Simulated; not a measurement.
# Gd2Zn7Ge2, PBE: a self-consistent calculation at fixed positions

Program: an electronic-structure code (development build), plane waves with its own PAW datasets. The cell is a crystal's, with a point defect. It was generated, and needn't be a real material.

## Input

Lengths are in Å, energies in eV and positions fractional. Keys for the starting density, mixing and convergence are left out.

```yaml
crystal:
  lattice:
    - [3.811632, 6.668259, 0.056663]
    - [-3.838551, 6.683801, 0.095022]
    - [-0.020354, 0.046469, 4.152318]
  atoms:
    - { symbol: Gd, position: [0.311387, 0.390804, 0.00531] }
    - { symbol: Gd, position: [0.635671, 0.683434, 0.997778] }
    - { symbol: Zn, position: [0.685276, 0.314967, 0.476389] }
    - { symbol: Zn, position: [0.304368, 0.973819, 0.475966] }
    - { symbol: Zn, position: [0.002264, 0.733088, 0.442679] }
    - { symbol: Ge, position: [0.428499, 0.607557, 0.493373] }
    - { symbol: Ge, position: [0.639357, 0.980066, 0.536993] }
    - { symbol: Zn, position: [0.04971, 0.364397, 0.429289] }
    - { symbol: Zn, position: [0.243434, 0.799826, 0.035932] }
    - { symbol: Zn, position: [0.782789, 0.99656, 0.996275] }
    - { symbol: Zn, position: [0.014332, 0.164693, 0.951988] }
kpoints:
  mp_grid: { grid: [3, 3, 4], shift: [0.5, 0.5, 0.5] }
magnetization:
  spin_polarized: false
scf:
  occupations: { method: fermi_dirac }
  lower_state_search: "off"
hamiltonian:
  pseudopotentials: { kind: paw }
  xc: pbe
basis:
  ecutwfc: 420
```

## Result

- Free energy: -50474.9296 eV per cell, -4588.6300 eV per atom (its zero depends on the PAW datasets)
- Energy extrapolated to zero smearing: -50474.0611 eV per cell
- Valence electrons: 148
- k-points at the start of the run: 18
- Spin: not polarised

Electrons near each atom are the smooth valence density's integral over a sphere (radii in Å: Gd 1.40, Zn 1.40, Ge 1.40). The spheres may overlap, only waves up to 11 Å⁻¹ are summed, and the values aren't ionic charges.

| Atom | Electrons |
|---|---|
| Gd 1 | 15.87 |
| Gd 2 | 15.94 |
| Zn 3 | 11.40 |
| Zn 4 | 11.39 |
| Zn 5 | 11.25 |
| Ge 6 | 13.47 |
| Ge 7 | 13.18 |
| Zn 8 | 11.29 |
| Zn 9 | 11.59 |
| Zn 10 | 11.47 |
| Zn 11 | 11.21 |

Long-wave Fourier components of the smooth valence density, as its integral over the cell times exp(-iG·r), in electrons:

| h k l | d, Å | Re | Im |
|---|---|---|---|
| 1 1 0 | 6.675 | 7.80 | -1.04 |
| 0 1 0 | 6.648 | 2.18 | 9.64 |
| 1 0 0 | 6.626 | -8.90 | -3.50 |
| 0 0 1 | 4.151 | -4.69 | -7.79 |
| 1 2 0 | 3.853 | -2.63 | 6.53 |
| 2 1 0 | 3.840 | -16.4 | -4.62 |
| 1 -1 0 | 3.825 | 4.68 | 26.7 |
| 1 1 1 | 3.561 | 3.54 | -1.12 |
| 0 1 1 | 3.553 | 4.48 | 7.36 |
| 1 0 1 | 3.522 | -0.98 | -7.69 |
| 1 0 -1 | 3.514 | 10.8 | 1.22 |
| 0 1 -1 | 3.490 | -1.62 | -4.92 |
| 1 1 -1 | 3.490 | 2.95 | -0.41 |
| 2 2 0 | 3.337 | -17.2 | -11.6 |

This state isn't known to be the ground state.
